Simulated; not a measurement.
# Sb2O6Tl, PBE: a self-consistent calculation at fixed positions

Program: an electronic-structure code (development build), plane waves with its own PAW datasets. The cell is a slab in vacuum. It was generated, and needn't be a real material.

## Input

Lengths are in Å, energies in eV and positions fractional. Keys for the starting density, mixing and convergence are left out.

```yaml
crystal:
  lattice:
    - [7.562021, 0.0, 0.0]
    - [-1.854333, -4.91606, 0.0]
    - [0.0, 0.0, 12.443578]
  atoms:
    - { symbol: Sb, position: [0.359153, 0.783475, 0.10018] }
    - { symbol: O, position: [0.901589, 0.892382, 0.239834] }
    - { symbol: O, position: [0.060844, 0.517916, 0.145965] }
    - { symbol: O, position: [0.234628, 0.041866, 0.021242] }
    - { symbol: O, position: [0.315875, 0.896397, 0.250502] }
    - { symbol: O, position: [0.481361, 0.538751, 0.153591] }
    - { symbol: O, position: [0.584033, 0.153859, 0.094997] }
    - { symbol: Tl, position: [0.927416, 0.035122, 0.079958] }
    - { symbol: Sb, position: [0.491948, 0.35524, 0.008311] }
kpoints:
  mp_grid: { grid: [3, 4, 1], shift: [0.0, 0.0, 0.0] }
magnetization:
  spin_polarized: false
scf:
  occupations: { method: fermi_dirac }
  lower_state_search: "off"
hamiltonian:
  pseudopotentials: { kind: paw }
  xc: pbe
basis:
  ecutwfc: 420
```

## Result

- Free energy: -27802.7828 eV per cell, -3089.1981 eV per atom (its zero depends on the PAW datasets)
- Energy extrapolated to zero smearing: -27802.5996 eV per cell
- Valence electrons: 79
- k-points at the start of the run: 7
- Spin: not polarised

Electrons near each atom are the smooth valence density's integral over a sphere (radii in Å: Sb 1.40, O 0.95, Tl 1.40). The spheres may overlap, only waves up to 11 Å⁻¹ are summed, and the values aren't ionic charges.

| Atom | Electrons |
|---|---|
| Sb 1 | 13.41 |
| O 2 | 5.26 |
| O 3 | 5.31 |
| O 4 | 5.60 |
| O 5 | 5.35 |
| O 6 | 5.61 |
| O 7 | 5.75 |
| Tl 8 | 11.16 |
| Sb 9 | 13.62 |

Long-wave Fourier components of the smooth valence density, as its integral over the cell times exp(-iG·r), in electrons:

| h k l | d, Å | Re | Im |
|---|---|---|---|
| 0 0 1 | 12.444 | 54.5 | -40.9 |
| 1 0 0 | 7.075 | -13.7 | -13.5 |
| 0 0 2 | 6.222 | 15.1 | -40.6 |
| 1 0 1 | 6.151 | -20.5 | -7.54 |
| 1 0 -1 | 6.151 | -7.01 | -10.6 |
| 1 -1 0 | 4.935 | 2.52 | -4.41 |
| 0 1 0 | 4.916 | 11.0 | 2.67 |
| 1 0 2 | 4.672 | -17.6 | 1.92 |
| 1 0 -2 | 4.672 | -5.95 | -7.21 |
| 1 -1 1 | 4.587 | 7.08 | -0.33 |
| 1 -1 -1 | 4.587 | 0.44 | -7.95 |
| 0 1 1 | 4.572 | 15.1 | -13.3 |
| 0 1 -1 | 4.572 | -5.62 | 2.15 |
| 0 0 3 | 4.148 | 1.06 | -20.9 |

This state isn't known to be the ground state.
